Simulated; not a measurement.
# Ba3As3Na3, PBE: a self-consistent calculation at fixed positions

Program: an electronic-structure code (development build), plane waves with its own PAW datasets. The cell is a known structure type with other elements put in, then strained and with its atoms displaced. It was generated, and needn't be a real material.

## Input

Lengths are in Å, energies in eV and positions fractional. Keys for the starting density, mixing and convergence are left out.

```yaml
crystal:
  lattice:
    - [3.915247, 6.892296, -0.119375]
    - [-3.750695, 6.797292, -0.040156]
    - [-0.046653, -0.054242, 4.593166]
  atoms:
    - { symbol: Ba, position: [0.583697, 0.414861, 0.483316] }
    - { symbol: Ba, position: [0.401106, 0.001334, 0.510884] }
    - { symbol: Ba, position: [0.031964, 0.550552, 0.505434] }
    - { symbol: As, position: [0.340616, 0.317974, 0.995469] }
    - { symbol: As, position: [0.682801, 0.66512, 0.971796] }
    - { symbol: Na, position: [0.251285, 0.78023, 0.001432] }
    - { symbol: Na, position: [0.737373, 0.028711, 0.027346] }
    - { symbol: Na, position: [0.007493, 0.223863, 0.001617] }
    - { symbol: As, position: [0.006802, 0.988356, 0.507583] }
kpoints:
  mp_grid: { grid: [3, 3, 4], shift: [0.0, 0.0, 0.5] }
magnetization:
  spin_polarized: false
scf:
  occupations: { method: fermi_dirac }
  lower_state_search: "off"
hamiltonian:
  pseudopotentials: { kind: paw }
  xc: pbe
basis:
  ecutwfc: 420
```

## Result

- Free energy: -36883.1853 eV per cell, -4098.1317 eV per atom (its zero depends on the PAW datasets)
- Energy extrapolated to zero smearing: -36883.1850 eV per cell
- Valence electrons: 102
- k-points at the start of the run: 18
- Spin: not polarised

Electrons near each atom are the smooth valence density's integral over a sphere (radii in Å: Ba 1.40, As 1.40, Na 1.40). The spheres may overlap, only waves up to 11 Å⁻¹ are summed, and the values aren't ionic charges.

| Atom | Electrons |
|---|---|
| Ba 1 | 7.41 |
| Ba 2 | 7.46 |
| Ba 3 | 7.43 |
| As 4 | 14.18 |
| As 5 | 14.08 |
| Na 6 | 8.39 |
| Na 7 | 8.40 |
| Na 8 | 8.40 |
| As 9 | 14.10 |

Long-wave Fourier components of the smooth valence density, as the integral over the cell of the density times exp(-iG·r), in electrons:

| h k l | d, Å | Re | Im |
|---|---|---|---|
| 1 1 0 | 6.842 | 2.80 | -1.44 |
| 1 0 0 | 6.756 | 2.77 | -2.19 |
| 0 1 0 | 6.619 | 5.77 | -2.74 |
| 0 0 1 | 4.591 | 17.4 | 1.74 |
| 2 1 0 | 3.962 | 20.7 | -5.90 |
| 1 2 0 | 3.879 | 28.0 | 4.51 |
| 1 1 -1 | 3.854 | -15.3 | 0.88 |
| 1 0 -1 | 3.850 | -12.8 | 2.19 |
| 1 -1 0 | 3.832 | 21.0 | 0.64 |
| 0 1 1 | 3.784 | -10.8 | -3.16 |
| 1 1 1 | 3.772 | -9.86 | -3.01 |
| 0 1 -1 | 3.762 | -6.72 | -0.64 |
| 1 0 1 | 3.747 | -12.5 | 1.91 |
| 2 2 0 | 3.421 | 3.44 | -1.56 |

This state isn't known to be the ground state.
